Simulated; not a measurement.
# GePd4O8, a composed functional: a self-consistent calculation at fixed positions

Program: an electronic-structure code (development build), plane waves with its own PAW datasets. The cell is a known structure type with other elements put in, at an estimated volume. It was generated, and needn't be a real material.

## Input

Lengths are in Å, energies in eV and positions fractional. Keys for the starting density, mixing and convergence are left out.

```yaml
crystal:
  lattice:
    - [0.0, 2.89232, 0.0]
    - [5.856346, -1.44616, 0.0]
    - [-0.651402, 1.44616, -7.41689]
  atoms:
    - { symbol: Ge, position: [0.0, 0.0, 0.0] }
    - { symbol: Pd, position: [0.7576, 0.1556, 0.6404] }
    - { symbol: Pd, position: [0.2424, 0.8444, 0.3596] }
    - { symbol: Pd, position: [0.4621, 0.6433, 0.7191] }
    - { symbol: Pd, position: [0.5379, 0.3567, 0.2809] }
    - { symbol: O, position: [0.1627, 0.1071, 0.7817] }
    - { symbol: O, position: [0.8373, 0.8929, 0.2183] }
    - { symbol: O, position: [0.6446, 0.8274, 0.5382] }
    - { symbol: O, position: [0.3554, 0.1726, 0.4618] }
    - { symbol: O, position: [0.4403, 0.8068, 0.9262] }
    - { symbol: O, position: [0.5597, 0.1932, 0.0738] }
    - { symbol: O, position: [0.8912, 0.476, 0.6936] }
    - { symbol: O, position: [0.1088, 0.524, 0.3064] }
kpoints:
  mp_grid: { grid: [6, 3, 3], shift: [0.0, 0.0, 0.5] }
magnetization:
  spin_polarized: false
scf:
  occupations: { method: cold, width: 0.0256 }
  lower_state_search: "off"
hamiltonian:
  pseudopotentials: { kind: paw }
  xc:
    exchange: { pbe: { weight: 1.0, kappa: 1.108, mu: 0.1093 } }
    correlation: { pbe: { weight: 1.0, beta: 0.0678 } }
basis:
  ecutwfc: 420
```

## Result

- Free energy: -36235.0360 eV per cell, -2787.3105 eV per atom (its zero depends on the PAW datasets)
- Energy extrapolated to zero smearing: -36235.0359 eV per cell
- Valence electrons: 134
- k-points at the start of the run: 28
- Spin: not polarised

Electrons near each atom are the smooth valence density's integral over a sphere (radii in Å: Ge 1.40, Pd 1.40, O 0.95). The spheres may overlap, only waves up to 11 Å⁻¹ are summed, and the values aren't ionic charges.

| Atom | Electrons |
|---|---|
| Ge 1 | 15.06 |
| Pd 2 | 18.89 |
| Pd 3 | 18.89 |
| Pd 4 | 19.47 |
| Pd 5 | 19.47 |
| O 6 | 5.97 |
| O 7 | 5.97 |
| O 8 | 5.89 |
| O 9 | 5.89 |
| O 10 | 5.93 |
| O 11 | 5.93 |
| O 12 | 6.01 |
| O 13 | 6.01 |

Long-wave Fourier components of the smooth valence density, as its integral over the cell times exp(-iG·r), in electrons:

| h k l | d, Å | Re | Im |
|---|---|---|---|
| 0 0 1 | 7.417 | -17.0 | 0.00 |
| 0 1 0 | 5.834 | 17.1 | 0.00 |
| 0 1 -1 | 4.794 | 11.0 | 0.00 |
| 0 1 1 | 4.402 | 5.90 | 0.00 |
| 0 0 2 | 3.708 | -20.8 | 0.00 |
| 0 1 -2 | 3.261 | 41.7 | 0.00 |
| 0 1 2 | 3.013 | 12.4 | 0.00 |
| 0 2 0 | 2.917 | -5.38 | 0.00 |
| 0 2 -1 | 2.799 | -26.1 | 0.00 |
| 1 0 0 | 2.769 | -12.8 | 0.00 |
| 1 -1 1 | 2.769 | -12.8 | 0.00 |
| 1 0 1 | 2.748 | -0.66 | 0.00 |
| 1 -1 0 | 2.748 | -0.66 | 0.00 |
| 0 2 1 | 2.637 | 47.1 | 0.00 |

This state isn't known to be the ground state.
